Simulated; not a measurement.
# Zr4O12Ba4, r2SCAN +U: a self-consistent calculation at fixed positions

Program: an electronic-structure code (development build), plane waves with its own PAW datasets. The cell is a crystal's, with a point defect. It was generated, and needn't be a real material.

## Input

Lengths are in Å, energies in eV and positions fractional. Keys for the starting density, mixing and convergence are left out.

```yaml
crystal:
  lattice:
    - [4.20377209, 4.20377209, 0.0]
    - [-4.20377209, 4.20377209, 0.0]
    - [0.0, 0.0, 8.40754419]
  atoms:
    - { symbol: Zr, position: [0.0, 0.0, 0.0] }
    - { symbol: Zr, position: [0.0, 0.0, 0.5] }
    - { symbol: Zr, position: [0.5, 0.5, 0.01206681] }
    - { symbol: Zr, position: [0.5, 0.5, 0.48793319] }
    - { symbol: O, position: [0.25, 0.75, 0.0] }
    - { symbol: O, position: [0.25, 0.75, 0.5] }
    - { symbol: O, position: [0.75, 0.25, 0.0] }
    - { symbol: O, position: [0.75, 0.25, 0.5] }
    - { symbol: O, position: [0.25, 0.25, 0.0] }
    - { symbol: O, position: [0.25, 0.25, 0.5] }
    - { symbol: O, position: [0.75, 0.75, 0.0] }
    - { symbol: O, position: [0.75, 0.75, 0.5] }
    - { symbol: O, position: [0.0, 0.0, 0.25] }
    - { symbol: O, position: [0.0, 0.0, 0.75] }
    - { symbol: O, position: [0.5, 0.5, 0.25] }
    - { symbol: O, position: [0.5, 0.5, 0.75], spin: 1.0 }
    - { symbol: Ba, position: [0.5, 0.0, 0.25] }
    - { symbol: Ba, position: [0.5, 0.0, 0.75] }
    - { symbol: Ba, position: [0.0, 0.5, 0.25] }
    - { symbol: Ba, position: [0.0, 0.5, 0.75] }
kpoints:
  mp_grid: { grid: [3, 3, 2], shift: [0.0, 0.0, 0.0] }
magnetization:
  spin_polarized: true
scf:
  occupations: { method: gaussian, width: 0.091 }
hamiltonian:
  pseudopotentials: { kind: paw }
  xc: r2scan
  hubbard:
    projectors: all-electron-ortho-atomic
    sites: [{ species: O, l: p, u_eff: 8.67 }]
basis:
  ecutwfc: 500
total_charge: 1
```

## Result

- Free energy: -47476.6785 eV per cell, -2373.8339 eV per atom (its zero depends on the PAW datasets)
- Energy extrapolated to zero smearing: -47476.6785 eV per cell
- Valence electrons: 159
- k-points at the start of the run: 10 (the crystal's symmetry wasn't imposed)
- Spin: collinear
- Total spin moment of the cell: about 1.0 μB

Electrons near each atom are the smooth valence density's integral over a sphere (radii in Å: Zr 1.40, O 0.95, Ba 1.40). The spheres may overlap, only waves up to 11 Å⁻¹ are summed, and the values aren't ionic charges. The spin moments are the program's own, from other spheres that don't overlap.

| Atom | Electrons | Spin moment, μB |
|---|---|---|
| Zr 1 | 10.10 | 0.00 |
| Zr 2 | 10.10 | 0.00 |
| Zr 3 | 10.16 | -0.01 |
| Zr 4 | 10.16 | -0.01 |
| O 5 | 5.87 | 0.00 |
| O 6 | 5.87 | 0.00 |
| O 7 | 5.87 | 0.00 |
| O 8 | 5.87 | 0.00 |
| O 9 | 5.86 | 0.01 |
| O 10 | 5.86 | 0.01 |
| O 11 | 5.86 | 0.01 |
| O 12 | 5.86 | 0.01 |
| O 13 | 5.87 | 0.00 |
| O 14 | 5.87 | 0.00 |
| O 15 | 5.93 | 0.00 |
| O 16 | 5.57 | 0.84 |
| Ba 17 | 7.32 | 0.00 |
| Ba 18 | 7.31 | 0.00 |
| Ba 19 | 7.32 | 0.00 |
| Ba 20 | 7.31 | 0.00 |

Long-wave Fourier components of the smooth valence density, as its integral over the cell times exp(-iG·r), in electrons:

| h k l | d, Å | Re | Im |
|---|---|---|---|
| 0 0 1 | 8.408 | 0.00 | -1.79 |
| 0 1 0 | 5.945 | 0.36 | 0.00 |
| 1 0 0 | 5.945 | 0.36 | 0.00 |
| 0 1 1 | 4.854 | 0.00 | 1.56 |
| 0 1 -1 | 4.854 | 0.00 | -1.56 |
| 1 0 1 | 4.854 | 0.00 | 1.56 |
| 1 0 -1 | 4.854 | 0.00 | -1.56 |
| 0 0 2 | 4.204 | 31.0 | 0.00 |
| 1 1 0 | 4.204 | 30.5 | 0.00 |
| 1 -1 0 | 4.204 | 30.3 | 0.00 |
| 1 1 1 | 3.760 | 0.00 | -1.26 |
| 1 1 -1 | 3.760 | 0.00 | 1.26 |
| 1 -1 1 | 3.760 | 0.00 | -1.40 |
| 1 -1 -1 | 3.760 | 0.00 | 1.40 |

This state isn't known to be the ground state.
